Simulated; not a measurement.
# Mo2Rh6, r2SCAN: a self-consistent calculation at fixed positions

Program: an electronic-structure code (development build), plane waves with its own PAW datasets. The cell is a slab in vacuum. It was generated, and needn't be a real material.

## Input

Lengths are in Å, energies in eV and positions fractional. Keys for the starting density, mixing and convergence are left out.

```yaml
crystal:
  lattice:
    - [4.398929, 0.0, 0.0]
    - [-0.050142, -5.406153, 0.0]
    - [0.0, 0.0, 17.055545]
  atoms:
    - { symbol: Mo, position: [0.188518, 0.581389, 0.147545] }
    - { symbol: Mo, position: [0.653565, 0.083301, 0.244402] }
    - { symbol: Rh, position: [0.231458, 0.870172, 0.027423] }
    - { symbol: Rh, position: [0.698143, 0.845294, 0.107771] }
    - { symbol: Rh, position: [0.224248, 0.08939, 0.155921] }
    - { symbol: Rh, position: [0.739768, 0.391767, 0.135673] }
    - { symbol: Rh, position: [0.253978, 0.369247, 0.023419] }
    - { symbol: Rh, position: [0.714208, 0.605976, 0.259298] }
kpoints:
  mp_grid: { grid: [4, 4, 1], shift: [0.0, 0.0, 0.0] }
magnetization:
  spin_polarized: false
scf:
  occupations: { method: gaussian, width: 0.0472 }
  lower_state_search: "off"
hamiltonian:
  pseudopotentials: { kind: paw }
  xc: r2scan
basis:
  ecutwfc: 500
```

## Result

- Free energy: -48416.8277 eV per cell, -6052.1035 eV per atom (its zero depends on the PAW datasets)
- Energy extrapolated to zero smearing: -48416.8206 eV per cell
- Valence electrons: 130
- k-points at the start of the run: 10
- Spin: not polarised

Electrons near each atom are the smooth valence density's integral over a sphere (radii in Å: Mo 1.40, Rh 1.40). The spheres may overlap, only waves up to 11 Å⁻¹ are summed, and the values aren't ionic charges.

| Atom | Electrons |
|---|---|
| Mo 1 | 12.98 |
| Mo 2 | 12.52 |
| Rh 3 | 16.29 |
| Rh 4 | 16.46 |
| Rh 5 | 16.55 |
| Rh 6 | 16.82 |
| Rh 7 | 16.15 |
| Rh 8 | 16.22 |

Long-wave Fourier components of the smooth valence density, as the integral over the cell of the density times exp(-iG·r), in electrons:

| h k l | d, Å | Re | Im |
|---|---|---|---|
| 0 0 1 | 17.055 | 74.1 | -83.7 |
| 0 0 2 | 8.528 | -6.71 | -67.7 |
| 0 0 3 | 5.685 | -16.8 | -16.0 |
| 0 1 0 | 5.406 | -2.37 | 4.01 |
| 0 1 1 | 5.154 | 3.17 | 4.00 |
| 0 1 -1 | 5.154 | -1.30 | -0.95 |
| 0 1 2 | 4.566 | 2.60 | 0.12 |
| 0 1 -2 | 4.566 | 3.04 | 2.85 |
| 1 0 0 | 4.399 | -6.73 | -1.90 |
| 0 0 4 | 4.264 | 1.60 | -4.87 |
| 1 0 1 | 4.259 | 17.1 | -13.9 |
| 1 0 -1 | 4.259 | -15.7 | -27.8 |
| 0 1 3 | 3.918 | 2.12 | 3.37 |
| 0 1 -3 | 3.918 | -3.56 | 8.26 |

This state isn't known to be the ground state.
